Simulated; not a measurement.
# LuS2Rb, r2SCAN: a self-consistent calculation at fixed positions

Program: an electronic-structure code (development build), plane waves with its own PAW datasets. The cell matches entry 4030790 of the Crystallography Open Database, at 1.000 times its volume per atom.

## Input

Lengths are in Å, energies in eV and positions fractional. Keys for the starting density, mixing and convergence are left out.

```yaml
crystal:
  lattice:
    - [1.995619, 3.456506, 0.0]
    - [-1.995619, 3.456506, 0.0]
    - [0.0, -2.304337, 7.613123]
  atoms:
    - { symbol: Lu, position: [0.5, 0.5, 0.5] }
    - { symbol: S, position: [0.2303, 0.2303, 0.6909] }
    - { symbol: S, position: [0.7697, 0.7697, 0.3091] }
    - { symbol: Rb, position: [0.0, 0.0, 0.0] }
kpoints:
  mp_grid: { grid: [5, 5, 3], shift: [0.5, 0.5, 0.5] }
magnetization:
  spin_polarized: false
scf:
  occupations: { method: fermi_dirac }
  lower_state_search: "off"
hamiltonian:
  pseudopotentials: { kind: paw }
  xc: r2scan
basis:
  ecutwfc: 500
```

## Result

- Free energy: -19841.7675 eV per cell, -4960.4419 eV per atom (its zero depends on the PAW datasets)
- Energy extrapolated to zero smearing: -19841.7675 eV per cell
- Valence electrons: 46
- k-points at the start of the run: 24
- Spin: not polarised

Electrons near each atom are the smooth valence density's integral over a sphere (radii in Å: Lu 1.40, S 1.32, Rb 1.40). The spheres may overlap, only waves up to 11 Å⁻¹ are summed, and the values aren't ionic charges.

| Atom | Electrons |
|---|---|
| Lu 1 | 22.77 |
| S 2 | 5.43 |
| S 3 | 5.43 |
| Rb 4 | 7.49 |

Long-wave Fourier components of the smooth valence density, as its integral over the cell times exp(-iG·r), in electrons:

| h k l | d, Å | Re | Im |
|---|---|---|---|
| 0 0 1 | 7.613 | -19.4 | 0.00 |
| 0 0 2 | 3.807 | 19.0 | 0.00 |
| 1 0 0 | 3.418 | -12.6 | 0.00 |
| 0 1 0 | 3.418 | -12.6 | 0.00 |
| 1 1 -1 | 3.418 | -12.6 | 0.00 |
| 1 0 -1 | 3.308 | 16.6 | 0.00 |
| 0 1 -1 | 3.308 | 16.6 | 0.00 |
| 1 1 0 | 3.308 | 16.6 | 0.00 |
| 1 0 1 | 2.957 | 25.8 | 0.00 |
| 1 1 -2 | 2.957 | 25.8 | 0.00 |
| 0 1 1 | 2.957 | 25.8 | 0.00 |
| 0 1 -2 | 2.756 | -9.95 | 0.00 |
| 1 0 -2 | 2.756 | -9.95 | 0.00 |
| 1 1 1 | 2.756 | -9.95 | 0.00 |

This state isn't known to be the ground state.
